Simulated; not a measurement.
# O6Be4Te, a composed functional: a self-consistent calculation at fixed positions

Program: an electronic-structure code (development build), plane waves with its own PAW datasets. The cell is a crystal's, with a point defect. It was generated, and needn't be a real material.

## Input

Lengths are in Å, energies in eV and positions fractional. Keys for the starting density, mixing and convergence are left out.

```yaml
crystal:
  lattice:
    - [-0.049959, 3.736387, 3.899095]
    - [3.762706, 0.048674, 3.800463]
    - [3.81997, 3.695018, -0.00859]
  atoms:
    - { symbol: O, position: [0.748557, 0.749617, 0.752496] }
    - { symbol: O, position: [0.742837, 0.256122, 0.251413] }
    - { symbol: O, position: [0.250844, 0.745009, 0.744002] }
    - { symbol: O, position: [0.260457, 0.742024, 0.254173] }
    - { symbol: O, position: [0.739421, 0.75342, 0.255657] }
    - { symbol: O, position: [0.249177, 0.255, 0.754376] }
    - { symbol: Be, position: [0.623255, 0.630787, 0.630588] }
    - { symbol: Be, position: [0.117145, 0.6264, 0.632567] }
    - { symbol: Be, position: [0.635427, 0.620058, 0.124671] }
    - { symbol: Be, position: [0.637023, 0.121005, 0.618069] }
    - { symbol: Te, position: [0.000595, 0.996554, 0.00389] }
kpoints:
  mp_grid: { grid: [4, 4, 4], shift: [0.0, 0.5, 0.0] }
magnetization:
  spin_polarized: false
scf:
  occupations: { method: gaussian, width: 0.0604 }
  lower_state_search: "off"
hamiltonian:
  pseudopotentials: { kind: paw }
  xc:
    exchange: { pbe: { weight: 1.0, kappa: 1.069, mu: 0.1679 } }
    correlation: pbesol
total_charge: 2
basis:
  ecutwfc: 420
```

## Result

- Free energy: -10724.2228 eV per cell, -974.9293 eV per atom (its zero depends on the PAW datasets)
- Energy extrapolated to zero smearing: -10724.2189 eV per cell
- Valence electrons: 58
- k-points at the start of the run: 32
- Spin: not polarised

Electrons near each atom are the smooth valence density's integral over a sphere (radii in Å: O 0.95, Be 1.31, Te 1.40). The spheres may overlap, only waves up to 11 Å⁻¹ are summed, and the values aren't ionic charges.

| Atom | Electrons |
|---|---|
| O 1 | 5.91 |
| O 2 | 5.80 |
| O 3 | 5.74 |
| O 4 | 5.77 |
| O 5 | 5.75 |
| O 6 | 5.72 |
| Be 7 | 3.50 |
| Be 8 | 4.60 |
| Be 9 | 4.64 |
| Be 10 | 3.45 |
| Te 11 | 14.77 |

Long-wave Fourier components of the smooth valence density, as its integral over the cell times exp(-iG·r), in electrons:

| h k l | d, Å | Re | Im |
|---|---|---|---|
| 1 0 0 | 4.442 | 9.54 | 1.22 |
| 0 0 1 | 4.378 | 10.0 | 0.82 |
| 1 1 1 | 4.368 | 9.39 | -12.2 |
| 0 1 0 | 4.293 | 9.56 | 12.3 |
| 1 1 0 | 3.852 | 10.4 | 0.12 |
| 0 1 1 | 3.815 | 10.2 | -0.54 |
| 1 0 1 | 3.691 | 20.5 | 0.75 |
| 1 0 -1 | 2.749 | -0.04 | -0.56 |
| 2 1 1 | 2.697 | 8.49 | 0.73 |
| 1 2 1 | 2.674 | 0.11 | 0.35 |
| 1 1 2 | 2.656 | 8.32 | -0.71 |
| 1 -1 0 | 2.649 | 8.30 | 0.71 |
| 0 1 -1 | 2.634 | 8.32 | -0.15 |
| 2 1 0 | 2.345 | 7.87 | -6.98 |

This state isn't known to be the ground state.
